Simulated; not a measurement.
# Ho2Au2Ge2, PBE: a self-consistent calculation at fixed positions

Program: an electronic-structure code (development build), plane waves with its own PAW datasets. The cell is strained, with displaced atoms. It was generated, and needn't be a real material.

## Input

Lengths are in Å, energies in eV and positions fractional. Keys for the starting density, mixing and convergence are left out.

```yaml
crystal:
  lattice:
    - [4.343106, 0.097971, 0.061126]
    - [-2.086708, 3.793539, -0.055466]
    - [0.100455, -0.047257, 7.122787]
  atoms:
    - { symbol: Ho, position: [0.010283, 0.023369, 0.995257] }
    - { symbol: Ho, position: [0.028282, 0.987456, 0.450889] }
    - { symbol: Au, position: [0.342496, 0.693805, 0.258863] }
    - { symbol: Au, position: [0.670957, 0.331845, 0.74819] }
    - { symbol: Ge, position: [0.350501, 0.692078, 0.677635] }
    - { symbol: Ge, position: [0.702464, 0.342078, 0.16632] }
kpoints:
  mp_grid: { grid: [5, 5, 3], shift: [0.5, 0.5, 0.5] }
magnetization:
  spin_polarized: false
scf:
  occupations: { method: fermi_dirac }
  lower_state_search: "off"
hamiltonian:
  pseudopotentials: { kind: paw }
  xc: pbe
basis:
  ecutwfc: 420
```

## Result

- Free energy: -57526.2504 eV per cell, -9587.7084 eV per atom (its zero depends on the PAW datasets)
- Energy extrapolated to zero smearing: -57525.5741 eV per cell
- Valence electrons: 108
- k-points at the start of the run: 38
- Spin: not polarised

Electrons near each atom are the smooth valence density's integral over a sphere (radii in Å: Ho 1.40, Au 1.40, Ge 1.40). The spheres may overlap, only waves up to 11 Å⁻¹ are summed, and the values aren't ionic charges.

| Atom | Electrons |
|---|---|
| Ho 1 | 19.09 |
| Ho 2 | 19.11 |
| Au 3 | 18.14 |
| Au 4 | 18.03 |
| Ge 5 | 13.11 |
| Ge 6 | 13.24 |

Long-wave Fourier components of the smooth valence density, as its integral over the cell times exp(-iG·r), in electrons:

| h k l | d, Å | Re | Im |
|---|---|---|---|
| 0 0 1 | 7.120 | 0.54 | -4.77 |
| 1 0 0 | 3.852 | 7.04 | -1.53 |
| 0 1 0 | 3.839 | 9.52 | 0.93 |
| 1 -1 0 | 3.707 | 2.00 | -2.50 |
| 0 0 2 | 3.560 | -10.9 | -6.77 |
| 1 0 1 | 3.414 | -4.38 | 4.79 |
| 0 1 -1 | 3.399 | -7.95 | -8.11 |
| 1 0 -1 | 3.362 | 9.26 | 16.5 |
| 0 1 1 | 3.360 | 7.18 | -16.7 |
| 1 -1 1 | 3.331 | 6.07 | -5.86 |
| 1 -1 -1 | 3.247 | -4.42 | -1.08 |
| 1 0 2 | 2.639 | 41.5 | 10.8 |
| 0 1 -2 | 2.629 | 36.7 | -17.3 |
| 1 -1 2 | 2.609 | 39.5 | 13.6 |

This state isn't known to be the ground state.
